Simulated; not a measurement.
# Mg2Sb2Sr, a composed functional: a self-consistent calculation at fixed positions

Program: an electronic-structure code (development build), plane waves with its own PAW datasets. The cell is strained, with displaced atoms. It was generated, and needn't be a real material.

## Input

Lengths are in Å, energies in eV and positions fractional. Keys for the starting density, mixing and convergence are left out.

```yaml
crystal:
  lattice:
    - [4.817433, -0.002279, 0.003303]
    - [-2.410691, 4.171743, -0.001614]
    - [0.005503, 7.3e-05, 8.029742]
  atoms:
    - { symbol: Mg, position: [0.329275, 0.648186, 0.634611] }
    - { symbol: Mg, position: [0.650466, 0.328806, 0.327987] }
    - { symbol: Sb, position: [0.327201, 0.639178, 0.244457] }
    - { symbol: Sb, position: [0.675989, 0.315909, 0.764853] }
    - { symbol: Sr, position: [0.026515, 0.983802, 0.998254] }
kpoints:
  mp_grid: { grid: [4, 4, 3], shift: [0.0, 0.0, 0.5] }
magnetization:
  spin_polarized: false
scf:
  occupations: { method: fermi_dirac }
  lower_state_search: "off"
hamiltonian:
  pseudopotentials: { kind: paw }
  xc: { exchange: rpw86, correlation: lyp }
basis:
  ecutwfc: 420
```

## Result

- Free energy: -20515.7864 eV per cell, -4103.1573 eV per atom (its zero depends on the PAW datasets)
- Energy extrapolated to zero smearing: -20515.7859 eV per cell
- Valence electrons: 60
- k-points at the start of the run: 26
- Spin: not polarised

Electrons near each atom are the smooth valence density's integral over a sphere (radii in Å: Mg 1.40, Sb 1.40, Sr 1.40). The spheres may overlap, only waves up to 11 Å⁻¹ are summed, and the values aren't ionic charges.

| Atom | Electrons |
|---|---|
| Mg 1 | 8.80 |
| Mg 2 | 8.86 |
| Sb 3 | 13.29 |
| Sb 4 | 13.26 |
| Sr 5 | 8.02 |

Long-wave Fourier components of the smooth valence density, as its integral over the cell times exp(-iG·r), in electrons:

| h k l | d, Å | Re | Im |
|---|---|---|---|
| 0 0 1 | 8.030 | -0.13 | -1.14 |
| 1 -1 0 | 4.173 | -12.3 | 0.15 |
| 0 1 0 | 4.171 | -14.1 | -1.66 |
| 1 0 0 | 4.170 | -12.7 | -1.49 |
| 0 0 2 | 4.015 | -21.1 | 0.12 |
| 1 -1 1 | 3.705 | 14.9 | -5.40 |
| 1 0 1 | 3.703 | 1.52 | 2.65 |
| 1 -1 -1 | 3.701 | 2.01 | -1.24 |
| 0 1 1 | 3.701 | 16.8 | 1.43 |
| 0 1 -1 | 3.701 | 2.80 | -3.33 |
| 1 0 -1 | 3.699 | 17.6 | -0.34 |
| 1 -1 2 | 2.895 | 28.3 | -0.19 |
| 1 0 2 | 2.894 | 2.17 | -3.54 |
| 0 1 2 | 2.893 | 28.3 | 5.55 |

This state isn't known to be the ground state.
